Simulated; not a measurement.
# S2Ni2Y, PBE: a self-consistent calculation at fixed positions

Program: an electronic-structure code (development build), plane waves with its own PAW datasets. The cell is a known structure type with other elements put in, at an estimated volume. It was generated, and needn't be a real material.

## Input

Lengths are in Å, energies in eV and positions fractional. Keys for the starting density, mixing and convergence are left out.

```yaml
crystal:
  lattice:
    - [0.0, 4.08799, 0.0]
    - [4.08799, 0.0, 0.0]
    - [2.043995, 2.043995, -4.930577]
  atoms:
    - { symbol: S, position: [0.37, 0.37, 0.26] }
    - { symbol: S, position: [0.63, 0.63, 0.74] }
    - { symbol: Ni, position: [0.75, 0.25, 0.5] }
    - { symbol: Ni, position: [0.25, 0.75, 0.5] }
    - { symbol: "Y", position: [0.0, 0.0, 0.0] }
kpoints:
  mp_grid: { grid: [5, 5, 4], shift: [0.5, 0.5, 0.0] }
magnetization:
  spin_polarized: false
scf:
  occupations: { method: fermi_dirac }
  lower_state_search: "off"
hamiltonian:
  pseudopotentials: { kind: paw }
  xc: pbe
basis:
  ecutwfc: 420
```

## Result

- Free energy: -17335.7298 eV per cell, -3467.1460 eV per atom (its zero depends on the PAW datasets)
- Energy extrapolated to zero smearing: -17335.6897 eV per cell
- Valence electrons: 59
- k-points at the start of the run: 33
- Spin: not polarised

Electrons near each atom are the smooth valence density's integral over a sphere (radii in Å: S 1.32, Ni 1.38, Y 1.40). The spheres may overlap, only waves up to 11 Å⁻¹ are summed, and the values aren't ionic charges.

| Atom | Electrons |
|---|---|
| S 1 | 5.47 |
| S 2 | 5.47 |
| Ni 3 | 17.76 |
| Ni 4 | 17.76 |
| Y 5 | 8.78 |

Long-wave Fourier components of the smooth valence density, as its integral over the cell times exp(-iG·r), in electrons:

| h k l | d, Å | Re | Im |
|---|---|---|---|
| 0 0 1 | 4.931 | -24.8 | 0.00 |
| 0 1 0 | 3.776 | 1.67 | 0.00 |
| 0 1 1 | 3.776 | 1.67 | 0.00 |
| 1 0 0 | 3.776 | 1.67 | 0.00 |
| 1 0 1 | 3.776 | 1.67 | 0.00 |
| 1 1 1 | 2.891 | -17.0 | 0.00 |
| 1 -1 0 | 2.891 | -17.0 | 0.00 |
| 0 1 2 | 2.562 | 7.07 | 0.00 |
| 0 1 -1 | 2.562 | 7.07 | 0.00 |
| 1 0 2 | 2.562 | 7.07 | 0.00 |
| 1 0 -1 | 2.562 | 7.07 | 0.00 |
| 1 1 0 | 2.494 | 28.6 | 0.00 |
| 1 1 2 | 2.494 | 28.6 | 0.00 |
| 1 -1 1 | 2.494 | 28.6 | 0.00 |

This state isn't known to be the ground state.
